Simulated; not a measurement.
# Fe2MoTi, PBE: a self-consistent calculation at fixed positions

Program: an electronic-structure code (development build), plane waves with its own PAW datasets. The cell is a known structure type with other elements put in, then strained and with its atoms displaced. It was generated, and needn't be a real material.

## Input

Lengths are in Å, energies in eV and positions fractional. Keys for the starting density, mixing and convergence are left out.

```yaml
crystal:
  lattice:
    - [0.022631, 2.873271, 2.876403]
    - [2.940982, 0.027137, 2.871897]
    - [2.917783, 2.845566, 0.050336]
  atoms:
    - { symbol: Fe, position: [0.24441, 0.251869, 0.252022] }
    - { symbol: Fe, position: [0.747242, 0.741737, 0.74919] }
    - { symbol: Mo, position: [0.984942, 0.000823, 0.005157] }
    - { symbol: Ti, position: [0.492911, 0.504213, 0.500237] }
kpoints:
  mp_grid: { grid: [5, 5, 6], shift: [0.0, 0.0, 0.0] }
magnetization:
  spin_polarized: false
scf:
  occupations: { method: fermi_dirac, width: 0.0162 }
  lower_state_search: "off"
hamiltonian:
  pseudopotentials: { kind: paw }
  xc: pbe
basis:
  ecutwfc: 420
```

## Result

- Free energy: -16416.3648 eV per cell, -4104.0912 eV per atom (its zero depends on the PAW datasets)
- Energy extrapolated to zero smearing: -16416.3607 eV per cell
- Valence electrons: 58
- k-points at the start of the run: 76
- Spin: not polarised

Electrons near each atom are the smooth valence density's integral over a sphere (radii in Å: Fe 1.40, Mo 1.40, Ti 1.40). The spheres may overlap, only waves up to 11 Å⁻¹ are summed, and the values aren't ionic charges.

| Atom | Electrons |
|---|---|
| Fe 1 | 16.46 |
| Fe 2 | 16.46 |
| Mo 3 | 13.17 |
| Ti 4 | 11.60 |

Long-wave Fourier components of the smooth valence density, as its integral over the cell times exp(-iG·r), in electrons:

| h k l | d, Å | Re | Im |
|---|---|---|---|
| 1 1 1 | 3.353 | 1.39 | 0.40 |
| 1 0 0 | 3.319 | 0.79 | 0.46 |
| 0 1 0 | 3.310 | -0.18 | 0.15 |
| 0 0 1 | 3.275 | 0.36 | -0.26 |
| 0 1 1 | 2.918 | -7.92 | -0.86 |
| 1 1 0 | 2.848 | -7.95 | -0.25 |
| 1 0 1 | 2.845 | -7.97 | 0.26 |
| 1 2 1 | 2.055 | 26.6 | 1.26 |
| 1 -1 0 | 2.038 | 26.3 | 0.90 |
| 1 1 2 | 2.037 | 26.3 | 0.84 |
| 2 1 1 | 2.033 | 26.2 | 2.14 |
| 1 0 -1 | 2.022 | 26.1 | 1.29 |
| 0 1 -1 | 1.994 | 25.7 | 0.40 |
| 1 2 2 | 1.762 | -1.73 | 0.05 |

This state isn't known to be the ground state.
